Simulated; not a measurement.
# AuBa, PBE: a self-consistent calculation at fixed positions

Program: an electronic-structure code (development build), plane waves with its own PAW datasets. The system is an isolated atom, molecule or cluster in a periodic box.

## Input

Lengths are in Å, energies in eV and positions fractional. Keys for the starting density, mixing and convergence are left out.

```yaml
crystal:
  lattice:
    - [9.639512, 0.0, 0.0]
    - [0.0, 8.724823, 0.0]
    - [0.0, 0.0, 12.944572]
  atoms:
    - { symbol: Au, position: [0.819036, 0.197408, 0.121392] }
    - { symbol: Ba, position: [0.755245, 0.363138, 0.380409] }
kpoints:
  mp_grid: { grid: [1, 1, 1], shift: [0.0, 0.0, 0.0] }
magnetization:
  spin_polarized: false
scf:
  occupations: { method: fermi_dirac }
  lower_state_search: "off"
hamiltonian:
  pseudopotentials: { kind: paw }
  xc: pbe
basis:
  ecutwfc: 420
```

## Result

- Free energy: -19096.2751 eV per cell, -9548.1376 eV per atom (its zero depends on the PAW datasets)
- Energy extrapolated to zero smearing: -19096.2052 eV per cell
- Valence electrons: 29
- k-points at the start of the run: 1
- Spin: not polarised

Electrons near each atom are the smooth valence density's integral over a sphere (radii in Å: Au 1.40, Ba 1.40). The spheres may overlap, only waves up to 11 Å⁻¹ are summed, and the values aren't ionic charges.

| Atom | Electrons |
|---|---|
| Au 1 | 17.67 |
| Ba 2 | 7.22 |

Long-wave Fourier components of the smooth valence density, as its integral over the cell times exp(-iG·r), in electrons:

| h k l | d, Å | Re | Im |
|---|---|---|---|
| 0 0 1 | 12.945 | 7.16 | -19.1 |
| 1 0 0 | 9.639 | 8.01 | 25.0 |
| 0 1 0 | 8.725 | 0.62 | -23.3 |
| 1 0 1 | 7.731 | 21.8 | 0.61 |
| 1 0 -1 | 7.731 | -11.4 | 11.4 |
| 0 1 1 | 7.235 | -7.84 | -8.47 |
| 0 1 -1 | 7.235 | 23.2 | -7.26 |
| 0 0 2 | 6.472 | 1.18 | -10.1 |
| 1 1 0 | 6.469 | 22.5 | -6.67 |
| 1 -1 0 | 6.469 | -18.1 | 7.39 |
| 1 1 1 | 5.786 | 3.99 | -12.9 |
| 1 1 -1 | 5.786 | 12.7 | 17.1 |
| 1 -1 1 | 5.786 | 0.24 | 23.5 |
| 1 -1 -1 | 5.786 | -10.0 | -0.63 |

This state isn't known to be the ground state.
